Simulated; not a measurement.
# Ba2YCu3O7, r2SCAN: a self-consistent calculation at fixed positions

Program: an electronic-structure code (development build), plane waves with its own PAW datasets. The cell matches entry 1001457 of the Crystallography Open Database, at 1.009 times its volume per atom.

## Input

Lengths are in Å, energies in eV and positions fractional. Keys for the starting density, mixing and convergence are left out.

```yaml
crystal:
  lattice:
    - [3.83188374, 0.0, 0.0]
    - [0.0, 3.89657423, 0.0]
    - [0.0, 0.0, 11.71018294]
  atoms:
    - { symbol: Ba, position: [0.5, 0.5, 0.1841] }
    - { symbol: Ba, position: [0.5, 0.5, 0.8159] }
    - { symbol: "Y", position: [0.5, 0.5, 0.5] }
    - { symbol: Cu, position: [0.0, 0.0, 0.0] }
    - { symbol: Cu, position: [0.0, 0.0, 0.3549] }
    - { symbol: Cu, position: [0.0, 0.0, 0.6451] }
    - { symbol: O, position: [0.0, 0.0, 0.1581] }
    - { symbol: O, position: [0.0, 0.0, 0.8419] }
    - { symbol: O, position: [0.5, 0.0, 0.3779] }
    - { symbol: O, position: [0.5, 0.0, 0.6221] }
    - { symbol: O, position: [0.0, 0.5, 0.3777] }
    - { symbol: O, position: [0.0, 0.5, 0.6223] }
    - { symbol: O, position: [0.0, 0.5, 0.0] }
kpoints:
  mp_grid: { grid: [5, 5, 2], shift: [0.5, 0.0, 0.0] }
magnetization:
  spin_polarized: false
scf:
  occupations: { method: fermi_dirac }
  lower_state_search: "off"
hamiltonian:
  pseudopotentials: { kind: paw }
  xc: r2scan
basis:
  ecutwfc: 500
```

## Result

- Free energy: -39670.9942 eV per cell, -3051.6149 eV per atom (its zero depends on the PAW datasets)
- Energy extrapolated to zero smearing: -39670.9430 eV per cell
- Valence electrons: 130
- k-points at the start of the run: 18
- Spin: not polarised

Electrons near each atom are the smooth valence density's integral over a sphere (radii in Å: Ba 1.40, Y 1.40, Cu 1.40, O 0.95). The spheres may overlap, only waves up to 11 Å⁻¹ are summed, and the values aren't ionic charges.

| Atom | Electrons |
|---|---|
| Ba 1 | 7.37 |
| Ba 2 | 7.37 |
| Y 3 | 8.90 |
| Cu 4 | 19.36 |
| Cu 5 | 19.09 |
| Cu 6 | 19.09 |
| O 7 | 5.67 |
| O 8 | 5.67 |
| O 9 | 5.72 |
| O 10 | 5.72 |
| O 11 | 5.72 |
| O 12 | 5.72 |
| O 13 | 5.64 |

Long-wave Fourier components of the smooth valence density, as its integral over the cell times exp(-iG·r), in electrons:

| h k l | d, Å | Re | Im |
|---|---|---|---|
| 0 0 1 | 11.710 | -11.7 | 0.00 |
| 0 0 2 | 5.855 | 9.32 | 0.00 |
| 0 0 3 | 3.903 | 37.3 | 0.00 |
| 0 1 0 | 3.897 | 35.9 | 0.00 |
| 1 0 0 | 3.832 | 46.3 | 0.00 |
| 0 1 1 | 3.697 | -0.49 | 0.00 |
| 0 1 -1 | 3.697 | -0.49 | 0.00 |
| 1 0 1 | 3.642 | 9.70 | 0.00 |
| 1 0 -1 | 3.642 | 9.70 | 0.00 |
| 0 1 2 | 3.244 | -1.56 | 0.00 |
| 0 1 -2 | 3.244 | -1.56 | 0.00 |
| 1 0 2 | 3.206 | 7.86 | 0.00 |
| 1 0 -2 | 3.206 | 7.86 | 0.00 |
| 0 0 4 | 2.928 | -25.6 | 0.00 |

This state isn't known to be the ground state.
